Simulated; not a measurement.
# AsC4NOH10, a composed functional: a self-consistent calculation at fixed positions

Program: an electronic-structure code (development build), plane waves with its own PAW datasets. The system is an isolated atom, molecule or cluster in a periodic box.

## Input

Lengths are in Å, energies in eV and positions fractional. Keys for the starting density, mixing and convergence are left out.

```yaml
crystal:
  lattice:
    - [14.166788, 0.0, 0.0]
    - [0.0, 12.319267, 0.0]
    - [0.0, 0.0, 12.631061]
  atoms:
    - { symbol: As, position: [0.396192303, 0.523327465, 0.626249322] }
    - { symbol: C, position: [0.496145161, 0.495931073, 0.516879997] }
    - { symbol: "N", position: [0.537289718, 0.389374779, 0.534192638] }
    - { symbol: C, position: [0.63988385, 0.411626498, 0.507731949] }
    - { symbol: O, position: [0.660421318, 0.519420649, 0.516124083] }
    - { symbol: C, position: [0.575956501, 0.58049286, 0.533473706] }
    - { symbol: C, position: [0.453272631, 0.501343931, 0.408454919] }
    - { symbol: H, position: [0.417868868, 0.6374384, 0.646388125] }
    - { symbol: H, position: [0.315279183, 0.541776497, 0.552516576] }
    - { symbol: H, position: [0.540198908, 0.371366271, 0.611749918] }
    - { symbol: H, position: [0.64800247, 0.385874114, 0.426522102] }
    - { symbol: H, position: [0.684720817, 0.3625616, 0.557128468] }
    - { symbol: H, position: [0.571778372, 0.618003035, 0.605422299] }
    - { symbol: H, position: [0.565214691, 0.637277954, 0.467831674] }
    - { symbol: H, position: [0.425853962, 0.584098201, 0.395690469] }
    - { symbol: H, position: [0.395139014, 0.440018138, 0.403620109] }
    - { symbol: H, position: [0.503337388, 0.484518343, 0.353611875] }
kpoints:
  mp_grid: { grid: [1, 1, 1], shift: [0.0, 0.0, 0.0] }
magnetization:
  spin_polarized: false
scf:
  occupations: { method: fixed }
  lower_state_search: "off"
hamiltonian:
  pseudopotentials: { kind: paw }
  xc: { exchange: r2scan, correlation: pbesol }
basis:
  ecutwfc: 500
```

## Result

- Free energy: -6996.6975 eV per cell, -411.5704 eV per atom (its zero depends on the PAW datasets)
- Valence electrons: 52
- k-points at the start of the run: 1
- Spin: not polarised

Electrons near each atom are the smooth valence density's integral over a sphere (radii in Å: As 1.40, C 1.06, N 1.02, O 0.95, H 0.66). The spheres may overlap, only waves up to 11 Å⁻¹ are summed, and the values aren't ionic charges.

| Atom | Electrons |
|---|---|
| As 1 | 14.59 |
| C 2 | 4.66 |
| N 3 | 5.50 |
| C 4 | 4.99 |
| O 5 | 6.07 |
| C 6 | 4.84 |
| C 7 | 4.75 |
| H 8 | 0.75 |
| H 9 | 0.73 |
| H 10 | 1.01 |
| H 11 | 0.93 |
| H 12 | 0.92 |
| H 13 | 0.99 |
| H 14 | 0.90 |
| H 15 | 0.87 |
| H 16 | 0.85 |
| H 17 | 0.99 |

Long-wave Fourier components of the smooth valence density, as its integral over the cell times exp(-iG·r), in electrons:

| h k l | d, Å | Re | Im |
|---|---|---|---|
| 1 0 0 | 14.167 | -40.7 | 1.14 |
| 0 0 1 | 12.631 | -43.6 | 11.4 |
| 0 1 0 | 12.319 | -46.1 | -0.21 |
| 1 0 1 | 9.428 | 38.1 | -12.5 |
| 1 0 -1 | 9.428 | 29.7 | 4.52 |
| 1 1 0 | 9.296 | 39.3 | 0.27 |
| 1 -1 0 | 9.296 | 32.7 | 0.14 |
| 0 1 1 | 8.819 | 36.8 | -9.26 |
| 0 1 -1 | 8.819 | 40.1 | 11.2 |
| 1 1 1 | 7.487 | -35.5 | 10.6 |
| 1 1 -1 | 7.487 | -29.5 | -6.81 |
| 1 -1 1 | 7.487 | -32.4 | 9.64 |
| 1 -1 -1 | 7.487 | -21.8 | -3.11 |
| 2 0 0 | 7.083 | 16.0 | 1.62 |

This state isn't known to be the ground state.
